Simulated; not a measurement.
# N4C4Na4S4, BLYP: a self-consistent calculation at fixed positions

Program: an electronic-structure code (development build), plane waves with its own PAW datasets. The cell is a known structure type with other elements put in, at an estimated volume, with no exact symmetry. It was generated, and needn't be a real material.

## Input

Lengths are in Å, energies in eV and positions fractional. Keys for the starting density, mixing and convergence are left out.

```yaml
crystal:
  lattice:
    - [3.9838357, 0.00512451, 0.00498595]
    - [0.00711282, 5.51234264, -0.01998022]
    - [0.01640611, -0.04735846, 12.99436305]
  atoms:
    - { symbol: "N", position: [0.256744, 0.706334, 0.060075] }
    - { symbol: "N", position: [0.264094, 0.775495, 0.556461] }
    - { symbol: "N", position: [0.75372, 0.307249, 0.934199] }
    - { symbol: "N", position: [0.761158, 0.199582, 0.437333] }
    - { symbol: C, position: [0.245104, 0.87945, 0.110852] }
    - { symbol: C, position: [0.267587, 0.614927, 0.614153] }
    - { symbol: C, position: [0.734001, 0.098672, 0.877447] }
    - { symbol: C, position: [0.749715, 0.390872, 0.382669] }
    - { symbol: Na, position: [0.251855, 0.934867, 0.392812] }
    - { symbol: Na, position: [0.22111, 0.553756, 0.902962] }
    - { symbol: Na, position: [0.753071, 0.045382, 0.605842] }
    - { symbol: Na, position: [0.745147, 0.452777, 0.107812] }
    - { symbol: S, position: [0.235032, 0.116726, 0.188059] }
    - { symbol: S, position: [0.261774, 0.36562, 0.691156] }
    - { symbol: S, position: [0.75356, 0.873392, 0.819984] }
    - { symbol: S, position: [0.753974, 0.608475, 0.320978] }
kpoints:
  mp_grid: { grid: [5, 3, 2], shift: [0.0, 0.0, 0.0] }
magnetization:
  spin_polarized: false
scf:
  occupations: { method: fermi_dirac }
  lower_state_search: "off"
hamiltonian:
  pseudopotentials: { kind: paw }
  xc: blyp
basis:
  ecutwfc: 420
```

## Result

- Free energy: -12136.6909 eV per cell, -758.5432 eV per atom (its zero depends on the PAW datasets)
- Energy extrapolated to zero smearing: -12136.6909 eV per cell
- Valence electrons: 96
- k-points at the start of the run: 16
- Spin: not polarised

Electrons near each atom are the smooth valence density's integral over a sphere (radii in Å: N 1.02, C 1.06, Na 1.40, S 1.32). The spheres may overlap, only waves up to 11 Å⁻¹ are summed, and the values aren't ionic charges.

| Atom | Electrons |
|---|---|
| N 1 | 5.40 |
| N 2 | 5.36 |
| N 3 | 4.96 |
| N 4 | 5.12 |
| C 5 | 4.90 |
| C 6 | 4.78 |
| C 7 | 4.60 |
| C 8 | 4.85 |
| Na 9 | 8.35 |
| Na 10 | 8.42 |
| Na 11 | 8.31 |
| Na 12 | 8.31 |
| S 13 | 5.68 |
| S 14 | 5.56 |
| S 15 | 6.08 |
| S 16 | 6.10 |

Long-wave Fourier components of the smooth valence density, as its integral over the cell times exp(-iG·r), in electrons:

| h k l | d, Å | Re | Im |
|---|---|---|---|
| 0 0 1 | 12.994 | 0.23 | -0.33 |
| 0 0 2 | 6.497 | 9.69 | 1.22 |
| 0 1 0 | 5.512 | -0.84 | 1.36 |
| 0 1 -1 | 5.088 | -16.0 | -0.49 |
| 0 1 1 | 5.061 | -15.0 | 0.60 |
| 0 0 3 | 4.331 | 0.46 | 0.02 |
| 0 1 -2 | 4.218 | -2.15 | 2.32 |
| 0 1 2 | 4.188 | -0.17 | 2.10 |
| 1 0 0 | 3.984 | 0.74 | 0.22 |
| 1 0 1 | 3.812 | 0.63 | -0.58 |
| 1 0 -1 | 3.806 | 1.71 | -0.36 |
| 0 1 -3 | 3.418 | -4.70 | 0.55 |
| 1 0 2 | 3.400 | -2.56 | 0.68 |
| 0 1 3 | 3.394 | -4.44 | 0.14 |

This state isn't known to be the ground state.
